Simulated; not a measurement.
# Er4Co2Fe4, r2SCAN: a self-consistent calculation at fixed positions

Program: an electronic-structure code (development build), plane waves with its own PAW datasets. The cell is a known structure type with other elements put in, at an estimated volume. It was generated, and needn't be a real material.

## Input

Lengths are in Å, energies in eV and positions fractional. Keys for the starting density, mixing and convergence are left out.

```yaml
crystal:
  lattice:
    - [0.0, 4.008913, 0.0]
    - [5.011142, -2.004457, 0.0]
    - [-0.393232, 2.004457, -8.452288]
  atoms:
    - { symbol: Er, position: [0.00122, 0.6746, 0.67216] }
    - { symbol: Er, position: [0.99878, 0.3254, 0.32784] }
    - { symbol: Co, position: [0.2732, 0.9175, 0.3711] }
    - { symbol: Co, position: [0.7268, 0.0825, 0.6289] }
    - { symbol: Fe, position: [0.4911, 0.8594, 0.8772] }
    - { symbol: Fe, position: [0.5089, 0.1406, 0.1228] }
    - { symbol: Fe, position: [0.3535, 0.272, 0.565] }
    - { symbol: Fe, position: [0.6465, 0.728, 0.435] }
    - { symbol: Er, position: [0.18766, 0.26765, 0.89233] }
    - { symbol: Er, position: [0.81234, 0.73235, 0.10767] }
kpoints:
  mp_grid: { grid: [5, 4, 2], shift: [0.0, 0.0, 0.0] }
magnetization:
  spin_polarized: false
scf:
  occupations: { method: fermi_dirac }
  lower_state_search: standard
hamiltonian:
  pseudopotentials: { kind: paw }
  xc: r2scan
basis:
  ecutwfc: 500
```

## Result

- Free energy: -76588.0000 eV per cell, -7658.8000 eV per atom (its zero depends on the PAW datasets)
- Energy extrapolated to zero smearing: -76587.1225 eV per cell
- Valence electrons: 186
- k-points at the start of the run: 22
- Spin: not polarised

Electrons near each atom are the smooth valence density's integral over a sphere (radii in Å: Er 1.40, Co 1.39, Fe 1.40). The spheres may overlap, only waves up to 11 Å⁻¹ are summed, and the values aren't ionic charges.

| Atom | Electrons |
|---|---|
| Er 1 | 20.14 |
| Er 2 | 20.14 |
| Co 3 | 16.96 |
| Co 4 | 16.96 |
| Fe 5 | 15.78 |
| Fe 6 | 15.78 |
| Fe 7 | 15.94 |
| Fe 8 | 15.94 |
| Er 9 | 20.10 |
| Er 10 | 20.10 |

Long-wave Fourier components of the smooth valence density, as its integral over the cell times exp(-iG·r), in electrons:

| h k l | d, Å | Re | Im |
|---|---|---|---|
| 0 0 1 | 8.452 | -15.8 | 0.00 |
| 0 1 0 | 5.006 | 19.4 | 0.00 |
| 0 1 -1 | 4.398 | 2.07 | 0.00 |
| 0 0 2 | 4.226 | 5.76 | 0.00 |
| 0 1 1 | 4.222 | 3.54 | 0.00 |
| 1 0 0 | 3.648 | 0.25 | 0.00 |
| 1 -1 1 | 3.648 | 0.25 | 0.00 |
| 1 -1 0 | 3.622 | 1.37 | 0.00 |
| 1 0 1 | 3.622 | 1.37 | 0.00 |
| 0 1 -2 | 3.306 | 0.70 | 0.00 |
| 0 1 2 | 3.158 | 7.05 | 0.00 |
| 1 0 -1 | 3.130 | -13.7 | 0.00 |
| 1 -1 2 | 3.130 | -13.7 | 0.00 |
| 1 -1 -1 | 3.081 | 15.4 | 0.00 |

This state isn't known to be the ground state.
